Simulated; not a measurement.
# MgFe, a composed functional: a self-consistent calculation at fixed positions

Program: an electronic-structure code (development build), plane waves with its own PAW datasets. The cell is a known structure type with other elements put in, then strained and with its atoms displaced. It was generated, and needn't be a real material.

## Input

Lengths are in Å, energies in eV and positions fractional. Keys for the starting density, mixing and convergence are left out.

```yaml
crystal:
  lattice:
    - [2.931764, -0.01177, -0.000206]
    - [-0.01177, 2.923775, -0.007624]
    - [-0.000206, -0.007624, 2.911219]
  atoms:
    - { symbol: Mg, position: [0.499044, 0.475713, 0.501201] }
    - { symbol: Fe, position: [0.012291, 0.996202, 0.985463], spin: 4.0 }
kpoints:
  mp_grid: { grid: [6, 6, 6], shift: [0, 0, 0] }
magnetization:
  spin_polarized: true
scf:
  occupations: { method: fermi_dirac }
hamiltonian:
  pseudopotentials: { kind: paw }
  xc:
    exchange: hjs_pbesol
    correlation: pbesol
    exx: { coeff: 0.15, omega: 0.282 }
basis:
  ecutwfc: 420
```

## Result

- Free energy: -6366.3976 eV per cell, -3183.1988 eV per atom (its zero depends on the PAW datasets)
- Energy extrapolated to zero smearing: -6366.3778 eV per cell
- Valence electrons: 26
- k-points at the start of the run: 112
- Spin: collinear
- Total spin moment of the cell: about 2.6 μB

Electrons near each atom are the smooth valence density's integral over a sphere (radii in Å: Mg 1.40, Fe 1.40). The spheres may overlap, only waves up to 11 Å⁻¹ are summed, and the values aren't ionic charges. The spin moments are the program's own, from other spheres that don't overlap.

| Atom | Electrons | Spin moment, μB |
|---|---|---|
| Mg 1 | 9.75 | -0.06 |
| Fe 2 | 15.76 | 2.70 |

Long-wave Fourier components of the smooth valence density, as its integral over the cell times exp(-iG·r), in electrons:

| h k l | d, Å | Re | Im |
|---|---|---|---|
| 1 0 0 | 2.932 | 4.16 | -0.92 |
| 0 1 0 | 2.924 | 4.26 | -0.81 |
| 0 0 1 | 2.911 | 4.12 | 1.08 |
| 1 -1 0 | 2.079 | 14.4 | -1.73 |
| 0 1 -1 | 2.068 | 14.4 | 0.35 |
| 1 0 -1 | 2.066 | 14.3 | -1.37 |
| 1 0 1 | 2.066 | 14.4 | 0.11 |
| 1 1 0 | 2.062 | 14.3 | 0.46 |
| 0 1 1 | 2.058 | 14.3 | 1.83 |
| 1 -1 1 | 1.694 | 1.92 | 0.71 |
| 1 -1 -1 | 1.689 | 1.77 | -0.62 |
| 1 1 -1 | 1.686 | 1.84 | -1.83 |
| 1 1 1 | 1.680 | 1.88 | -0.50 |
| 2 0 0 | 1.466 | 10.2 | -0.85 |

This state isn't known to be the ground state.
